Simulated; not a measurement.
# Pb4Se4, r2SCAN: a self-consistent calculation at fixed positions

Program: an electronic-structure code (development build), plane waves with its own PAW datasets. The cell is a slab in vacuum. It was generated, and needn't be a real material.

## Input

Lengths are in Å, energies in eV and positions fractional. Keys for the starting density, mixing and convergence are left out.

```yaml
crystal:
  lattice:
    - [4.212609, 0.0, 0.0]
    - [-2.087689, 3.666348, 0.0]
    - [0.0, 0.0, 29.17167854]
  atoms:
    - { symbol: Pb, position: [0.278033, 0.748649, 0.35577936] }
    - { symbol: Pb, position: [0.537584, 0.380143, 0.47990313] }
    - { symbol: Pb, position: [0.922672, 0.069634, 0.59774795] }
    - { symbol: Pb, position: [0.271042, 0.77963, 0.7086215] }
    - { symbol: Se, position: [0.588932, 0.414879, 0.2913785] }
    - { symbol: Se, position: [0.943889, 0.077911, 0.41591093] }
    - { symbol: Se, position: [0.332639, 0.74655, 0.52986145] }
    - { symbol: Se, position: [0.679851, 0.526689, 0.64840984] }
kpoints:
  mp_grid: { grid: [5, 5, 1], shift: [0.0, 0.5, 0.0] }
magnetization:
  spin_polarized: false
scf:
  occupations: { method: fermi_dirac, width: 0.0339 }
  lower_state_search: "off"
hamiltonian:
  pseudopotentials: { kind: paw }
  xc: r2scan
efield:
  axis: 3
  dipole_correction: true
basis:
  ecutwfc: 500
```

## Result

- Free energy: -69597.0824 eV per cell, -8699.6353 eV per atom (its zero depends on the PAW datasets)
- Energy extrapolated to zero smearing: -69597.0708 eV per cell
- Valence electrons: 120
- k-points at the start of the run: 13
- Spin: not polarised

Electrons near each atom are the smooth valence density's integral over a sphere (radii in Å: Pb 1.40, Se 1.40). The spheres may overlap, only waves up to 11 Å⁻¹ are summed, and the values aren't ionic charges.

| Atom | Electrons |
|---|---|
| Pb 1 | 11.84 |
| Pb 2 | 12.02 |
| Pb 3 | 12.04 |
| Pb 4 | 11.89 |
| Se 5 | 14.74 |
| Se 6 | 15.02 |
| Se 7 | 15.14 |
| Se 8 | 15.17 |

Long-wave Fourier components of the smooth valence density, as its integral over the cell times exp(-iG·r), in electrons:

| h k l | d, Å | Re | Im |
|---|---|---|---|
| 0 0 1 | 29.172 | -80.2 | 1.05 |
| 0 0 2 | 14.586 | 6.79 | -2.27 |
| 0 0 3 | 9.724 | 24.8 | 2.09 |
| 0 0 4 | 7.293 | -4.99 | 1.12 |
| 0 0 5 | 5.834 | -15.8 | -5.00 |
| 0 0 6 | 4.862 | 8.10 | 3.75 |
| 0 0 7 | 4.167 | 5.27 | 4.59 |
| 0 1 0 | 3.666 | -8.87 | 9.99 |
| 1 0 0 | 3.661 | -13.6 | -0.22 |
| 0 0 8 | 3.647 | 0.96 | -13.5 |
| 1 -1 0 | 3.645 | 2.88 | -4.57 |
| 0 1 1 | 3.638 | -12.4 | -3.20 |
| 0 1 -1 | 3.638 | 13.1 | -7.25 |
| 1 0 1 | 3.632 | 6.17 | 5.24 |

This state isn't known to be the ground state.
